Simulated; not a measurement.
# In, r2SCAN: a self-consistent calculation at fixed positions

Program: an electronic-structure code (development build), plane waves with its own PAW datasets. The cell is a known structure type with other elements put in, then strained and with its atoms displaced. It was generated, and needn't be a real material.

## Input

Lengths are in Å, energies in eV and positions fractional. Keys for the starting density, mixing and convergence are left out.

```yaml
crystal:
  lattice:
    - [-2.001701, 2.022367, 1.675479]
    - [1.996464, -2.019647, 1.665834]
    - [1.993925, 2.011872, -1.672182]
  atoms:
    - { symbol: In, position: [0.165946, 0.101741, 0.09899] }
kpoints:
  mp_grid: { grid: [7, 7, 6], shift: [0.5, 0.5, 0.0] }
magnetization:
  spin_polarized: false
scf:
  occupations: { method: fermi_dirac, width: 0.1201 }
  lower_state_search: "off"
hamiltonian:
  pseudopotentials: { kind: paw }
  xc: r2scan
basis:
  ecutwfc: 500
```

## Result

- Free energy: -5611.8217 eV per cell, -5611.8217 eV per atom (its zero depends on the PAW datasets)
- Energy extrapolated to zero smearing: -5611.8113 eV per cell
- Valence electrons: 13
- k-points at the start of the run: 148
- Spin: not polarised

Electrons near each atom are the smooth valence density's integral over a sphere (radii in Å: In 1.40). The spheres may overlap, only waves up to 11 Å⁻¹ are summed, and the values aren't ionic charges.

| Atom | Electrons |
|---|---|
| In 1 | 11.37 |

Long-wave Fourier components of the smooth valence density, as its integral over the cell times exp(-iG·r), in electrons:

| h k l | d, Å | Re | Im |
|---|---|---|---|
| 1 -1 0 | 2.842 | 6.61 | -2.82 |
| 0 0 1 | 2.832 | 5.81 | -4.17 |
| 1 0 0 | 2.575 | 3.27 | -5.61 |
| 0 1 -1 | 2.571 | 6.48 | -0.11 |
| 1 0 -1 | 2.566 | 5.90 | -2.64 |
| 0 1 0 | 2.558 | 5.17 | -3.84 |
| 1 -1 1 | 2.017 | 2.49 | -4.11 |
| 1 -1 -1 | 1.995 | 4.62 | 1.03 |
| 1 1 -1 | 1.671 | 1.73 | -3.09 |
| 2 -1 0 | 1.589 | 0.40 | -3.20 |
| 1 -2 1 | 1.585 | 2.97 | -1.21 |
| 1 0 1 | 1.583 | -0.30 | -3.19 |
| 0 1 -2 | 1.583 | 2.63 | 1.82 |
| 2 -1 -1 | 1.581 | 2.17 | -2.34 |

This state isn't known to be the ground state.
